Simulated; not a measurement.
# P2K4Be, PBEsol: a self-consistent calculation at fixed positions

Program: an electronic-structure code (development build), plane waves with its own PAW datasets. The cell is strained, with displaced atoms. It was generated, and needn't be a real material.

## Input

Lengths are in Å, energies in eV and positions fractional. Keys for the starting density, mixing and convergence are left out.

```yaml
crystal:
  lattice:
    - [5.61468, -0.125012, 0.0888]
    - [-2.915603, 4.766484, -0.13152]
    - [0.205302, -3.286793, 8.195233]
  atoms:
    - { symbol: P, position: [0.081086, 0.152718, 0.236833] }
    - { symbol: P, position: [0.927819, 0.853143, 0.770964] }
    - { symbol: K, position: [0.379643, 0.758772, 0.133369] }
    - { symbol: K, position: [0.630803, 0.253133, 0.872156] }
    - { symbol: K, position: [0.193872, 0.402751, 0.625412] }
    - { symbol: K, position: [0.791574, 0.569102, 0.364604] }
    - { symbol: Be, position: [0.020827, 0.014969, 0.006059] }
kpoints:
  mp_grid: { grid: [4, 4, 3], shift: [0.5, 0.0, 0.5] }
magnetization:
  spin_polarized: false
scf:
  occupations: { method: fermi_dirac }
  lower_state_search: "off"
hamiltonian:
  pseudopotentials: { kind: paw }
  xc: pbesol
basis:
  ecutwfc: 420
```

## Result

- Free energy: -7636.9143 eV per cell, -1090.9878 eV per atom (its zero depends on the PAW datasets)
- Energy extrapolated to zero smearing: -7636.9141 eV per cell
- Valence electrons: 48
- k-points at the start of the run: 24
- Spin: not polarised

Electrons near each atom are the smooth valence density's integral over a sphere (radii in Å: P 1.39, K 1.40, Be 1.31). The spheres may overlap, only waves up to 11 Å⁻¹ are summed, and the values aren't ionic charges.

| Atom | Electrons |
|---|---|
| P 1 | 4.54 |
| P 2 | 4.49 |
| K 3 | 7.85 |
| K 4 | 7.85 |
| K 5 | 7.85 |
| K 6 | 7.85 |
| Be 7 | 2.45 |

Long-wave Fourier components of the smooth valence density, as its integral over the cell times exp(-iG·r), in electrons:

| h k l | d, Å | Re | Im |
|---|---|---|---|
| 0 0 1 | 8.130 | 2.70 | -0.61 |
| 1 -1 0 | 4.774 | 0.93 | -0.27 |
| 1 0 0 | 4.645 | 2.14 | 0.14 |
| 0 1 -1 | 4.644 | 0.79 | 0.34 |
| 1 -1 1 | 4.631 | -6.36 | -0.10 |
| 1 0 -1 | 4.394 | -6.47 | -0.27 |
| 0 1 0 | 4.332 | -6.01 | -1.18 |
| 0 0 2 | 4.065 | -6.96 | 0.21 |
| 0 1 -2 | 3.788 | -6.74 | 0.15 |
| 1 0 1 | 3.749 | -7.27 | 1.03 |
| 1 -1 -1 | 3.743 | -6.21 | -0.77 |
| 1 -1 2 | 3.544 | 16.4 | 0.10 |
| 1 0 -2 | 3.380 | 16.0 | -0.25 |
| 0 1 1 | 3.325 | 16.1 | 0.86 |

This state isn't known to be the ground state.
